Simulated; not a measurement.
# Al2O6, a composed functional: a self-consistent calculation at fixed positions

Program: an electronic-structure code (development build), plane waves with its own PAW datasets. The cell is a known structure type with other elements put in, then strained and with its atoms displaced. It was generated, and needn't be a real material.

## Input

Lengths are in Å, energies in eV and positions fractional. Keys for the starting density, mixing and convergence are left out.

```yaml
crystal:
  lattice:
    - [2.23021, 3.946324, 0.029156]
    - [-2.187367, 3.921589, 0.032791]
    - [-0.017495, -2.59101, 4.010833]
  atoms:
    - { symbol: Al, position: [0.012004, 0.992989, 0.002737] }
    - { symbol: Al, position: [0.482925, 0.494259, 0.510404] }
    - { symbol: O, position: [0.902478, 0.608077, 0.752965] }
    - { symbol: O, position: [0.2462, 0.862141, 0.745612] }
    - { symbol: O, position: [0.626354, 0.25908, 0.752536] }
    - { symbol: O, position: [0.143775, 0.358903, 0.255548] }
    - { symbol: O, position: [0.747526, 0.135491, 0.255451] }
    - { symbol: O, position: [0.371961, 0.773135, 0.263542] }
kpoints:
  mp_grid: { grid: [5, 5, 5], shift: [0.0, 0.0, 0.0] }
magnetization:
  spin_polarized: false
scf:
  occupations: { method: fermi_dirac }
  lower_state_search: "off"
hamiltonian:
  pseudopotentials: { kind: paw }
  xc: { exchange: r2scan, correlation: pbe }
basis:
  ecutwfc: 500
```

## Result

- Free energy: -4480.9229 eV per cell, -560.1154 eV per atom (its zero depends on the PAW datasets)
- Energy extrapolated to zero smearing: -4480.7535 eV per cell
- Valence electrons: 42
- k-points at the start of the run: 63
- Spin: not polarised

Electrons near each atom are the smooth valence density's integral over a sphere (radii in Å: Al 1.40, O 0.95). The spheres may overlap, only waves up to 11 Å⁻¹ are summed, and the values aren't ionic charges.

| Atom | Electrons |
|---|---|
| Al 1 | 6.52 |
| Al 2 | 6.77 |
| O 3 | 5.54 |
| O 4 | 5.72 |
| O 5 | 5.70 |
| O 6 | 5.67 |
| O 7 | 5.60 |
| O 8 | 5.63 |

Long-wave Fourier components of the smooth valence density, as its integral over the cell times exp(-iG·r), in electrons:

| h k l | d, Å | Re | Im |
|---|---|---|---|
| 0 0 1 | 4.031 | -0.74 | 0.11 |
| 1 1 -1 | 3.723 | 0.64 | -0.82 |
| 1 0 0 | 3.692 | 0.22 | -1.28 |
| 0 1 0 | 3.664 | -0.05 | -0.73 |
| 1 1 0 | 3.321 | 5.60 | 0.06 |
| 1 0 -1 | 3.250 | 5.17 | -0.47 |
| 0 1 -1 | 3.224 | 5.38 | 1.48 |
| 1 0 1 | 2.390 | -2.35 | 1.14 |
| 0 1 1 | 2.385 | -3.15 | -1.47 |
| 1 1 -2 | 2.379 | -3.00 | -0.03 |
| 2 1 -1 | 2.266 | -9.42 | 0.56 |
| 1 2 -1 | 2.244 | -8.66 | 0.30 |
| 1 -1 0 | 2.209 | -10.3 | -0.54 |
| 1 1 1 | 2.075 | -0.88 | 0.83 |

This state isn't known to be the ground state.
